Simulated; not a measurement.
# P2TbNi2, a composed functional: a self-consistent calculation at fixed positions

Program: an electronic-structure code (development build), plane waves with its own PAW datasets. The cell is a known structure type with other elements put in, at an estimated volume. It was generated, and needn't be a real material.

## Input

Lengths are in Å, energies in eV and positions fractional. Keys for the starting density, mixing and convergence are left out.

```yaml
crystal:
  lattice:
    - [0.0, 3.942129, 0.0]
    - [3.942129, 0.0, 0.0]
    - [1.971064, 1.971064, -4.738031]
  atoms:
    - { symbol: P, position: [0.376, 0.376, 0.248] }
    - { symbol: P, position: [0.624, 0.624, 0.752] }
    - { symbol: Tb, position: [0.0, 0.0, 0.0] }
    - { symbol: Ni, position: [0.75, 0.25, 0.5] }
    - { symbol: Ni, position: [0.25, 0.75, 0.5] }
kpoints:
  mp_grid: { grid: [5, 5, 4], shift: [0.0, 0.0, 0.5] }
magnetization:
  spin_polarized: false
scf:
  occupations: { method: fermi_dirac }
  lower_state_search: "off"
hamiltonian:
  pseudopotentials: { kind: paw }
  xc: { exchange: b88, correlation: lda }
basis:
  ecutwfc: 420
```

## Result

- Free energy: -23353.2484 eV per cell, -4670.6497 eV per atom (its zero depends on the PAW datasets)
- Energy extrapolated to zero smearing: -23352.9581 eV per cell
- Valence electrons: 65
- k-points at the start of the run: 30
- Spin: not polarised

Electrons near each atom are the smooth valence density's integral over a sphere (radii in Å: P 1.39, Tb 1.40, Ni 1.38). The spheres may overlap, only waves up to 11 Å⁻¹ are summed, and the values aren't ionic charges.

| Atom | Electrons |
|---|---|
| P 1 | 4.95 |
| P 2 | 4.95 |
| Tb 3 | 16.98 |
| Ni 4 | 18.04 |
| Ni 5 | 18.04 |

Long-wave Fourier components of the smooth valence density, as its integral over the cell times exp(-iG·r), in electrons:

| h k l | d, Å | Re | Im |
|---|---|---|---|
| 0 0 1 | 4.738 | -16.7 | 0.00 |
| 0 1 0 | 3.640 | 9.71 | 0.00 |
| 1 0 0 | 3.640 | 9.71 | 0.00 |
| 0 1 1 | 3.640 | 9.71 | 0.00 |
| 1 0 1 | 3.640 | 9.71 | 0.00 |
| 1 -1 0 | 2.788 | -12.4 | 0.00 |
| 1 1 1 | 2.788 | -12.4 | 0.00 |
| 0 1 2 | 2.465 | 11.3 | 0.00 |
| 0 1 -1 | 2.465 | 11.3 | 0.00 |
| 1 0 2 | 2.465 | 11.3 | 0.00 |
| 1 0 -1 | 2.465 | 11.3 | 0.00 |
| 1 -1 1 | 2.403 | 33.8 | 0.00 |
| 1 -1 -1 | 2.403 | 33.8 | 0.00 |
| 1 1 0 | 2.403 | 33.8 | 0.00 |

A later search on this cell and these settings reached a state 12 meV per atom lower, so the state above isn't the ground state.
